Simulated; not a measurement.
# Sb4OsRh, PBEsol: a self-consistent calculation at fixed positions

Program: an electronic-structure code (development build), plane waves with its own PAW datasets. The cell is a crystal's, with a point defect. It was generated, and needn't be a real material.

## Input

Lengths are in Å, energies in eV and positions fractional. Keys for the starting density, mixing and convergence are left out.

```yaml
crystal:
  lattice:
    - [0.135706, 4.331857, 0.058112]
    - [7.045716, -1.945547, 0.028395]
    - [-0.03662, -0.060154, -4.424651]
  atoms:
    - { symbol: Sb, position: [0.200973, 0.40667, 0.503752] }
    - { symbol: Sb, position: [0.795105, 0.598912, 0.491331] }
    - { symbol: Os, position: [0.353716, 0.732812, 0.991788] }
    - { symbol: Rh, position: [0.667317, 0.275741, 0.983118] }
    - { symbol: Sb, position: [0.517067, 0.014002, 0.504679] }
    - { symbol: Sb, position: [0.979735, 0.999232, 0.009864] }
kpoints:
  mp_grid: { grid: [4, 3, 4], shift: [0.0, 0.5, 0.0] }
magnetization:
  spin_polarized: false
scf:
  occupations: { method: fermi_dirac }
  lower_state_search: "off"
hamiltonian:
  pseudopotentials: { kind: paw }
  xc: pbesol
basis:
  ecutwfc: 420
```

## Result

- Free energy: -43216.9288 eV per cell, -7202.8215 eV per atom (its zero depends on the PAW datasets)
- Energy extrapolated to zero smearing: -43216.8392 eV per cell
- Valence electrons: 93
- k-points at the start of the run: 26
- Spin: not polarised

Electrons near each atom are the smooth valence density's integral over a sphere (radii in Å: Sb 1.40, Os 1.40, Rh 1.40). The spheres may overlap, only waves up to 11 Å⁻¹ are summed, and the values aren't ionic charges.

| Atom | Electrons |
|---|---|
| Sb 1 | 13.22 |
| Sb 2 | 13.21 |
| Os 3 | 14.54 |
| Rh 4 | 16.08 |
| Sb 5 | 13.08 |
| Sb 6 | 13.10 |

Long-wave Fourier components of the smooth valence density, as its integral over the cell times exp(-iG·r), in electrons:

| h k l | d, Å | Re | Im |
|---|---|---|---|
| 0 1 0 | 7.103 | 0.65 | -1.80 |
| 0 0 1 | 4.423 | 2.97 | 1.36 |
| 1 0 0 | 4.210 | -7.38 | 4.81 |
| 1 -1 0 | 4.067 | -12.1 | 1.51 |
| 0 1 -1 | 3.780 | 12.7 | -0.34 |
| 0 1 1 | 3.729 | 15.1 | -1.08 |
| 0 2 0 | 3.551 | 5.05 | -0.29 |
| 1 1 0 | 3.296 | 4.48 | 2.06 |
| 1 -2 0 | 3.099 | 0.93 | -1.50 |
| 1 0 -1 | 3.096 | 1.52 | 3.99 |
| 1 -1 -1 | 3.025 | -2.49 | 2.45 |
| 1 0 1 | 3.005 | 1.68 | 0.47 |
| 1 -1 1 | 2.964 | -2.81 | -1.87 |
| 0 2 -1 | 2.790 | -22.6 | 4.94 |

This state isn't known to be the ground state.
